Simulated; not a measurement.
# B6Ni3Ce2, r2SCAN: a self-consistent calculation at fixed positions

Program: an electronic-structure code (development build), plane waves with its own PAW datasets. The cell is a crystal's, with a point defect. It was generated, and needn't be a real material.

## Input

Lengths are in Å, energies in eV and positions fractional. Keys for the starting density, mixing and convergence are left out.

```yaml
crystal:
  lattice:
    - [3.992094, 4.505424, -0.029295]
    - [4.004507, -4.516405, 0.030707]
    - [-0.000636, 0.023924, -3.578195]
  atoms:
    - { symbol: B, position: [0.399906, 0.07627, 0.443923] }
    - { symbol: B, position: [0.611835, 0.90304, 0.524723] }
    - { symbol: B, position: [0.085152, 0.388481, 0.523152] }
    - { symbol: Ni, position: [0.907218, 0.595913, 0.518836] }
    - { symbol: Ni, position: [0.002477, 0.019927, 0.542971] }
    - { symbol: B, position: [0.370458, 0.369762, 0.442061] }
    - { symbol: B, position: [0.609934, 0.608766, 0.501396] }
    - { symbol: Ni, position: [0.204024, 0.213207, 0.989871] }
    - { symbol: B, position: [0.786592, 0.770733, 0.990515] }
    - { symbol: Ce, position: [0.307413, 0.697802, 0.976891] }
    - { symbol: Ce, position: [0.741608, 0.269562, 0.975267] }
kpoints:
  mp_grid: { grid: [3, 3, 5], shift: [0.0, 0.5, 0.5] }
magnetization:
  spin_polarized: false
scf:
  occupations: { method: fermi_dirac }
  lower_state_search: standard
hamiltonian:
  pseudopotentials: { kind: paw }
  xc: r2scan
basis:
  ecutwfc: 500
```

## Result

- Free energy: -31656.0679 eV per cell, -2877.8244 eV per atom (its zero depends on the PAW datasets)
- Energy extrapolated to zero smearing: -31655.9333 eV per cell
- Valence electrons: 96
- k-points at the start of the run: 23
- Spin: not polarised

Electrons near each atom are the smooth valence density's integral over a sphere (radii in Å: B 1.15, Ni 1.38, Ce 1.40). The spheres may overlap, only waves up to 11 Å⁻¹ are summed, and the values aren't ionic charges.

| Atom | Electrons |
|---|---|
| B 1 | 2.93 |
| B 2 | 2.94 |
| B 3 | 3.40 |
| Ni 4 | 18.73 |
| Ni 5 | 17.86 |
| B 6 | 3.15 |
| B 7 | 3.23 |
| Ni 8 | 18.15 |
| B 9 | 2.52 |
| Ce 10 | 9.44 |
| Ce 11 | 9.45 |

Long-wave Fourier components of the smooth valence density, as its integral over the cell times exp(-iG·r), in electrons:

| h k l | d, Å | Re | Im |
|---|---|---|---|
| 0 1 0 | 5.992 | 1.53 | -8.45 |
| 1 0 0 | 5.976 | 26.8 | -5.46 |
| 1 -1 0 | 4.511 | 16.2 | -6.49 |
| 1 1 0 | 3.998 | -7.22 | -9.88 |
| 0 0 1 | 3.578 | -9.20 | 7.83 |
| 0 1 -1 | 3.084 | 0.45 | -19.6 |
| 1 0 1 | 3.082 | -20.3 | -12.4 |
| 0 1 1 | 3.060 | 0.00 | -15.3 |
| 1 0 -1 | 3.058 | -18.4 | -24.0 |
| 0 2 0 | 2.996 | -1.40 | -21.9 |
| 2 0 0 | 2.988 | 0.27 | 6.58 |
| 1 -1 1 | 2.821 | -1.49 | 14.3 |
| 1 -2 0 | 2.817 | 15.1 | 25.0 |
| 2 -1 0 | 2.812 | 22.7 | -23.7 |

This state isn't known to be the ground state.
